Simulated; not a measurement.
# Mg2Mn4O8, PBE +U: a self-consistent calculation at fixed positions

Program: an electronic-structure code (development build), plane waves with its own PAW datasets. The cell matches entry 1528844 of the Crystallography Open Database, at 1.025 times its volume per atom.

## Input

Lengths are in Å, energies in eV and positions fractional. Keys for the starting density, mixing and convergence are left out.

```yaml
crystal:
  lattice:
    - [-2.88727271, 2.88727271, 4.68053777]
    - [2.88727271, -2.88727271, 4.68053777]
    - [2.88727271, 2.88727271, -4.68053777]
  atoms:
    - { symbol: Mg, position: [0.0, 0.0, 0.0] }
    - { symbol: Mg, position: [0.75, 0.25, 0.5] }
    - { symbol: Mn, position: [0.875, 0.625, 0.25], spin: 4.5 }
    - { symbol: Mn, position: [0.375, 0.625, 0.25], spin: 4.5 }
    - { symbol: Mn, position: [0.375, 0.625, 0.75], spin: 4.5 }
    - { symbol: Mn, position: [0.375, 0.125, 0.75], spin: 4.5 }
    - { symbol: O, position: [0.624, 0.377, 0.247] }
    - { symbol: O, position: [0.127, 0.38, 0.253] }
    - { symbol: O, position: [0.13, 0.377, 0.753] }
    - { symbol: O, position: [0.127, 0.874, 0.747] }
    - { symbol: O, position: [0.126, 0.873, 0.253] }
    - { symbol: O, position: [0.623, 0.376, 0.753] }
    - { symbol: O, position: [0.62, 0.873, 0.747] }
    - { symbol: O, position: [0.623, 0.87, 0.247] }
kpoints:
  mp_grid: { grid: [4, 4, 5], shift: [0.0, 0.0, 0.0] }
magnetization:
  spin_polarized: true
scf:
  occupations: { method: fermi_dirac, width: 0.0588 }
  lower_state_search: full
hamiltonian:
  pseudopotentials: { kind: paw }
  xc: pbe
  hubbard:
    projectors: all-electron-ortho-atomic
    sites: [{ species: Mn, l: d, u: 4.01, j: 0.47 }]
basis:
  ecutwfc: 420
```

## Result

- Free energy: -23983.0782 eV per cell, -1713.0770 eV per atom (its zero depends on the PAW datasets)
- Energy extrapolated to zero smearing: -23983.0781 eV per cell
- Valence electrons: 128
- k-points at the start of the run: 27
- Spin: collinear
- Total spin moment of the cell: about 0.0 μB

Electrons near each atom are the smooth valence density's integral over a sphere (radii in Å: Mg 1.40, Mn 1.40, O 0.95). The spheres may overlap, only waves up to 11 Å⁻¹ are summed, and the values aren't ionic charges. The spin moments are the program's own, from other spheres that don't overlap.

| Atom | Electrons | Spin moment, μB |
|---|---|---|
| Mg 1 | 10.35 | 0.00 |
| Mg 2 | 10.35 | 0.00 |
| Mn 3 | 14.49 | -3.48 |
| Mn 4 | 14.49 | 3.48 |
| Mn 5 | 14.49 | 3.48 |
| Mn 6 | 14.49 | -3.48 |
| O 7 | 5.70 | -0.04 |
| O 8 | 5.70 | 0.04 |
| O 9 | 5.70 | 0.04 |
| O 10 | 5.70 | -0.04 |
| O 11 | 5.70 | -0.04 |
| O 12 | 5.70 | -0.04 |
| O 13 | 5.70 | 0.04 |
| O 14 | 5.70 | 0.04 |

Long-wave Fourier components of the smooth valence density, as its integral over the cell times exp(-iG·r), in electrons:

| h k l | d, Å | Re | Im |
|---|---|---|---|
| 0 1 0 | 4.915 | -9.87 | 9.87 |
| 0 1 -1 | 4.915 | -9.87 | -9.87 |
| 1 0 0 | 4.915 | -9.87 | -9.87 |
| 1 0 -1 | 4.915 | -9.87 | 9.87 |
| 0 2 -1 | 3.077 | 14.3 | 0.00 |
| 1 1 0 | 3.077 | 14.4 | 0.00 |
| 1 1 -2 | 3.077 | 14.4 | 0.00 |
| 2 0 -1 | 3.077 | 14.3 | 0.00 |
| 1 -1 1 | 2.887 | 14.0 | 0.00 |
| 1 -1 -1 | 2.887 | 14.0 | 0.00 |
| 1 2 -2 | 2.745 | 20.3 | -20.3 |
| 1 2 -1 | 2.745 | 20.3 | 20.3 |
| 2 1 -2 | 2.745 | 20.3 | 20.3 |
| 2 1 -1 | 2.745 | 20.3 | -20.3 |

This state isn't known to be the ground state.
